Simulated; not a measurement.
# Sr2H2I2, r2SCAN: a self-consistent calculation at fixed positions

Program: an electronic-structure code (development build), plane waves with its own PAW datasets. The cell is strained, with displaced atoms. It was generated, and needn't be a real material.

## Input

Lengths are in Å, energies in eV and positions fractional. Keys for the starting density, mixing and convergence are left out.

```yaml
crystal:
  lattice:
    - [4.362129, -0.041987, -0.010754]
    - [-0.041987, 4.393717, -0.017973]
    - [-0.020789, -0.034746, 8.506284]
  atoms:
    - { symbol: Sr, position: [0.99749, 0.51974, 0.189768] }
    - { symbol: Sr, position: [0.473326, 0.016227, 0.79421] }
    - { symbol: H, position: [0.056808, 0.028021, 0.966491] }
    - { symbol: H, position: [0.499286, 0.485342, 0.996325] }
    - { symbol: I, position: [0.981959, 0.439471, 0.696787] }
    - { symbol: I, position: [0.504101, 0.952291, 0.282435] }
kpoints:
  mp_grid: { grid: [4, 4, 2], shift: [0.5, 0.0, 0.0] }
magnetization:
  spin_polarized: false
scf:
  occupations: { method: gaussian, width: 0.0163 }
  lower_state_search: "off"
hamiltonian:
  pseudopotentials: { kind: paw }
  xc: r2scan
basis:
  ecutwfc: 500
```

## Result

- Free energy: -22204.5839 eV per cell, -3700.7640 eV per atom (its zero depends on the PAW datasets)
- Energy extrapolated to zero smearing: -22204.5839 eV per cell
- Valence electrons: 56
- k-points at the start of the run: 16
- Spin: not polarised

Electrons near each atom are the smooth valence density's integral over a sphere (radii in Å: Sr 1.40, H 0.66, I 1.40). The spheres may overlap, only waves up to 11 Å⁻¹ are summed, and the values aren't ionic charges.

| Atom | Electrons |
|---|---|
| Sr 1 | 8.01 |
| Sr 2 | 8.04 |
| H 3 | 0.63 |
| H 4 | 0.62 |
| I 5 | 15.23 |
| I 6 | 15.23 |

Long-wave Fourier components of the smooth valence density, as its integral over the cell times exp(-iG·r), in electrons:

| h k l | d, Å | Re | Im |
|---|---|---|---|
| 0 0 1 | 8.506 | -0.63 | 0.01 |
| 0 1 0 | 4.393 | 0.37 | -1.12 |
| 1 0 0 | 4.362 | -0.06 | 0.48 |
| 0 0 2 | 4.253 | -30.0 | -3.44 |
| 0 1 -1 | 3.916 | -8.47 | 11.6 |
| 0 1 1 | 3.890 | 10.0 | -10.3 |
| 1 0 -1 | 3.889 | -1.13 | -13.7 |
| 1 0 1 | 3.873 | -0.91 | 11.5 |
| 1 -1 0 | 3.125 | -27.8 | 3.94 |
| 0 1 -2 | 3.068 | 0.70 | -16.0 |
| 1 1 0 | 3.066 | -26.8 | -7.83 |
| 1 0 -2 | 3.053 | 0.65 | 15.1 |
| 0 1 2 | 3.043 | -5.10 | 15.8 |
| 1 0 2 | 3.037 | 3.05 | -16.6 |

This state isn't known to be the ground state.
